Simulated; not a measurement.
# Ti2S2Fe2O2, PBE +U: a self-consistent calculation at fixed positions

Program: an electronic-structure code (development build), plane waves with its own PAW datasets. The cell is a known structure type with other elements put in, at an estimated volume. It was generated, and needn't be a real material.

## Input

Lengths are in Å, energies in eV and positions fractional. Keys for the starting density, mixing and convergence are left out.

```yaml
crystal:
  lattice:
    - [3.89344024, 0.0, 0.0]
    - [0.0, 3.89344024, 0.0]
    - [0.0, 0.0, 8.80682093]
  atoms:
    - { symbol: Ti, position: [0.75, 0.25, 0.5], spin: 1.0 }
    - { symbol: Ti, position: [0.25, 0.75, 0.5], spin: -1.0 }
    - { symbol: S, position: [0.25, 0.25, 0.3442] }
    - { symbol: S, position: [0.75, 0.75, 0.6558] }
    - { symbol: Fe, position: [0.25, 0.75, 0.0], spin: 4.0 }
    - { symbol: Fe, position: [0.75, 0.25, 0.0], spin: -4.0 }
    - { symbol: O, position: [0.25, 0.25, 0.9256] }
    - { symbol: O, position: [0.75, 0.75, 0.0744] }
kpoints:
  mp_grid: { grid: [5, 5, 2], shift: [0.5, 0.5, 0.0] }
magnetization:
  spin_polarized: true
scf:
  occupations: { method: methfessel_paxton, width: 0.1388 }
hamiltonian:
  pseudopotentials: { kind: paw }
  xc: pbe
  hubbard:
    projectors: all-electron-ortho-atomic
    sites:
      - { species: Fe, l: d, u_eff: 5.94 }
      - { species: Ti, l: d, u_eff: 1.75 }
basis:
  ecutwfc: 420
```

## Result

- Free energy: -16894.4553 eV per cell, -2111.8069 eV per atom (its zero depends on the PAW datasets)
- Energy extrapolated to zero smearing: -16894.4570 eV per cell
- Valence electrons: 80
- k-points at the start of the run: 12
- Spin: collinear
- Total spin moment of the cell: about 0.0 μB

Electrons near each atom are the smooth valence density's integral over a sphere (radii in Å: Ti 1.40, S 1.32, Fe 1.40, O 0.95). The spheres may overlap, only waves up to 11 Å⁻¹ are summed, and the values aren't ionic charges. The spin moments are the program's own, from other spheres that don't overlap.

| Atom | Electrons | Spin moment, μB |
|---|---|---|
| Ti 1 | 11.27 | 0.00 |
| Ti 2 | 11.27 | 0.00 |
| S 3 | 5.57 | 0.00 |
| S 4 | 5.57 | 0.00 |
| Fe 5 | 15.48 | 3.37 |
| Fe 6 | 15.48 | -3.37 |
| O 7 | 5.70 | 0.00 |
| O 8 | 5.70 | 0.00 |

Long-wave Fourier components of the smooth valence density, as its integral over the cell times exp(-iG·r), in electrons:

| h k l | d, Å | Re | Im |
|---|---|---|---|
| 0 0 1 | 8.807 | 12.4 | 0.00 |
| 0 0 2 | 4.403 | 48.2 | 0.00 |
| 0 1 1 | 3.561 | -1.01 | 0.00 |
| 0 1 -1 | 3.561 | 1.01 | 0.00 |
| 1 0 1 | 3.561 | -1.01 | 0.00 |
| 1 0 -1 | 3.561 | 1.01 | 0.00 |
| 0 0 3 | 2.936 | 13.9 | 0.00 |
| 0 1 2 | 2.917 | 11.9 | 0.00 |
| 0 1 -2 | 2.917 | -11.9 | 0.00 |
| 1 0 2 | 2.917 | 11.9 | 0.00 |
| 1 0 -2 | 2.917 | -11.9 | 0.00 |
| 1 1 0 | 2.753 | 22.0 | 0.00 |
| 1 -1 0 | 2.753 | -22.0 | 0.00 |
| 1 1 1 | 2.628 | 2.99 | 0.00 |

This state isn't known to be the ground state.
